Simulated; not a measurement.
# RuScBa2O6, r2SCAN +U: a self-consistent calculation at fixed positions

Program: an electronic-structure code (development build), plane waves with its own PAW datasets. The cell is a known structure type with other elements put in, at an estimated volume. It was generated, and needn't be a real material.

## Input

Lengths are in Å, energies in eV and positions fractional. Keys for the starting density, mixing and convergence are left out.

```yaml
crystal:
  lattice:
    - [0.0, 4.10434726, 4.10434726]
    - [4.10434726, 0.0, 4.10434726]
    - [4.10434726, 4.10434726, 0.0]
  atoms:
    - { symbol: Ru, position: [0.0, 0.0, 0.0], spin: 3.0 }
    - { symbol: Sc, position: [0.5, 0.5, 0.5] }
    - { symbol: Ba, position: [0.25, 0.25, 0.25] }
    - { symbol: Ba, position: [0.75, 0.75, 0.75] }
    - { symbol: O, position: [0.758262747, 0.241737253, 0.241737253] }
    - { symbol: O, position: [0.241737253, 0.758262747, 0.758262747] }
    - { symbol: O, position: [0.241737253, 0.758262747, 0.241737253] }
    - { symbol: O, position: [0.758262747, 0.241737253, 0.758262747] }
    - { symbol: O, position: [0.241737253, 0.241737253, 0.758262747] }
    - { symbol: O, position: [0.758262747, 0.758262747, 0.241737253] }
kpoints:
  mp_grid: { grid: [4, 4, 4], shift: [0.0, 0.0, 0.0] }
magnetization:
  spin_polarized: true
scf:
  occupations: { method: fermi_dirac, width: 0.0208 }
hamiltonian:
  pseudopotentials: { kind: paw }
  xc: r2scan
  hubbard:
    projectors: all-electron-ortho-atomic
    sites: [{ species: Ru, l: d, u_eff: 2.99 }]
basis:
  ecutwfc: 500
```

## Result

- Free energy: -23381.1338 eV per cell, -2338.1134 eV per atom (its zero depends on the PAW datasets)
- Energy extrapolated to zero smearing: -23381.1338 eV per cell
- Valence electrons: 83
- k-points at the start of the run: 8
- Spin: collinear
- Total spin moment of the cell: about 3.0 μB

Electrons near each atom are the smooth valence density's integral over a sphere (radii in Å: Ru 1.40, Sc 1.40, Ba 1.40, O 0.95). The spheres may overlap, only waves up to 11 Å⁻¹ are summed, and the values aren't ionic charges. The spin moments are the program's own, from other spheres that don't overlap.

| Atom | Electrons | Spin moment, μB |
|---|---|---|
| Ru 1 | 15.55 | 1.68 |
| Sc 2 | 9.93 | 0.00 |
| Ba 3 | 7.38 | 0.01 |
| Ba 4 | 7.38 | 0.01 |
| O 5 | 5.72 | 0.11 |
| O 6 | 5.72 | 0.11 |
| O 7 | 5.72 | 0.11 |
| O 8 | 5.72 | 0.11 |
| O 9 | 5.72 | 0.11 |
| O 10 | 5.72 | 0.11 |

Eigenvalues of the Hubbard occupation matrices (spin up; spin down):

- Ru 1 4d: 0.52 0.52 0.99 0.99 0.99; 0.35 0.35 0.35 0.45 0.45

Long-wave Fourier components of the smooth valence density, as its integral over the cell times exp(-iG·r), in electrons:

| h k l | d, Å | Re | Im |
|---|---|---|---|
| 0 0 1 | 4.739 | 5.83 | 0.00 |
| 0 1 0 | 4.739 | 5.83 | 0.00 |
| 1 0 0 | 4.739 | 5.83 | 0.00 |
| 1 1 1 | 4.739 | 5.83 | 0.00 |
| 0 1 1 | 4.104 | 19.1 | 0.00 |
| 1 0 1 | 4.104 | 19.1 | 0.00 |
| 1 1 0 | 4.104 | 19.1 | 0.00 |
| 0 1 -1 | 2.902 | 12.7 | 0.00 |
| 1 0 -1 | 2.902 | 12.7 | 0.00 |
| 1 1 2 | 2.902 | 12.7 | 0.00 |
| 1 2 1 | 2.902 | 12.7 | 0.00 |
| 1 -1 0 | 2.902 | 12.7 | 0.00 |
| 2 1 1 | 2.902 | 12.7 | 0.00 |
| 0 1 2 | 2.475 | 2.05 | 0.00 |

This state isn't known to be the ground state.
